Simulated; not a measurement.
# Sr2FeF5, PBE +U with spin-orbit coupling: a self-consistent calculation at fixed positions

Program: an electronic-structure code (development build), plane waves with its own PAW datasets. The cell is a known structure type with other elements put in, at an estimated volume. It was generated, and needn't be a real material.

## Input

Lengths are in Å, energies in eV and positions fractional. Keys for the starting density, mixing and convergence are left out.

```yaml
crystal:
  lattice:
    - [5.869616, 0.0, 0.0]
    - [0.0, 5.869616, 0.0]
    - [0.0, 0.0, 3.63985]
  atoms:
    - { symbol: Sr, position: [0.0, 0.5, 0.5] }
    - { symbol: Sr, position: [0.5, 0.0, 0.5] }
    - { symbol: Fe, position: [0.0, 0.0, 0.0], spin: 4, spin_axis: [0.0, 0.0, 1.0] }
    - { symbol: F, position: [0.0, 0.0, 0.5] }
    - { symbol: F, position: [0.219, 0.219, 0.0] }
    - { symbol: F, position: [0.781, 0.219, 0.0] }
    - { symbol: F, position: [0.781, 0.781, 0.0] }
    - { symbol: F, position: [0.219, 0.781, 0.0] }
kpoints:
  mp_grid: { grid: [3, 3, 5], shift: [0.5, 0.5, 0.5] }
magnetization:
  noncollinear: true
  spin_orbit: true
scf:
  occupations: { method: cold, width: 0.1157 }
hamiltonian:
  pseudopotentials: { kind: paw_fr }
  xc: pbe
  hubbard:
    projectors: all-electron-ortho-atomic
    sites: [{ species: Fe, l: d, u_eff: 3.7 }]
basis:
  ecutwfc: 420
```

## Result

- Free energy: -15616.4040 eV per cell, -1952.0505 eV per atom (its zero depends on the PAW datasets)
- Energy extrapolated to zero smearing: -15616.4040 eV per cell
- Valence electrons: 71
- k-points at the start of the run: 45 (the crystal's symmetry wasn't imposed)
- Spin: spinor wavefunctions, with every site's spin moment under 0.01 μB

Electrons near each atom are the smooth valence density's integral over a sphere (radii in Å: Sr 1.40, Fe 1.40, F 0.96). The spheres may overlap, only waves up to 11 Å⁻¹ are summed, and the values aren't ionic charges.

| Atom | Electrons |
|---|---|
| Sr 1 | 7.94 |
| Sr 2 | 7.94 |
| Fe 3 | 18.03 |
| F 4 | 6.86 |
| F 5 | 6.76 |
| F 6 | 6.76 |
| F 7 | 6.76 |
| F 8 | 6.76 |

Eigenvalues of the Hubbard occupation matrices (spin and orbital together):

- Fe 3 3d: 0.16 0.16 0.17 0.17 0.99 0.99 0.99 0.99 0.99 0.99

Long-wave Fourier components of the smooth valence density, as its integral over the cell times exp(-iG·r), in electrons:

| h k l | d, Å | Re | Im |
|---|---|---|---|
| 0 1 0 | 5.870 | 25.9 | 0.00 |
| 1 0 0 | 5.870 | 25.9 | 0.00 |
| 1 1 0 | 4.150 | 8.00 | 0.00 |
| 1 -1 0 | 4.150 | 8.00 | 0.00 |
| 0 0 1 | 3.640 | 19.2 | 0.00 |
| 0 1 1 | 3.093 | 10.4 | 0.00 |
| 0 1 -1 | 3.093 | 10.4 | 0.00 |
| 1 0 1 | 3.093 | 10.4 | 0.00 |
| 1 0 -1 | 3.093 | 10.4 | 0.00 |
| 0 2 0 | 2.935 | 5.63 | 0.00 |
| 2 0 0 | 2.935 | 5.63 | 0.00 |
| 1 1 1 | 2.737 | 14.7 | 0.00 |
| 1 1 -1 | 2.737 | 14.7 | 0.00 |
| 1 -1 1 | 2.737 | 14.7 | 0.00 |

This state isn't known to be the ground state.
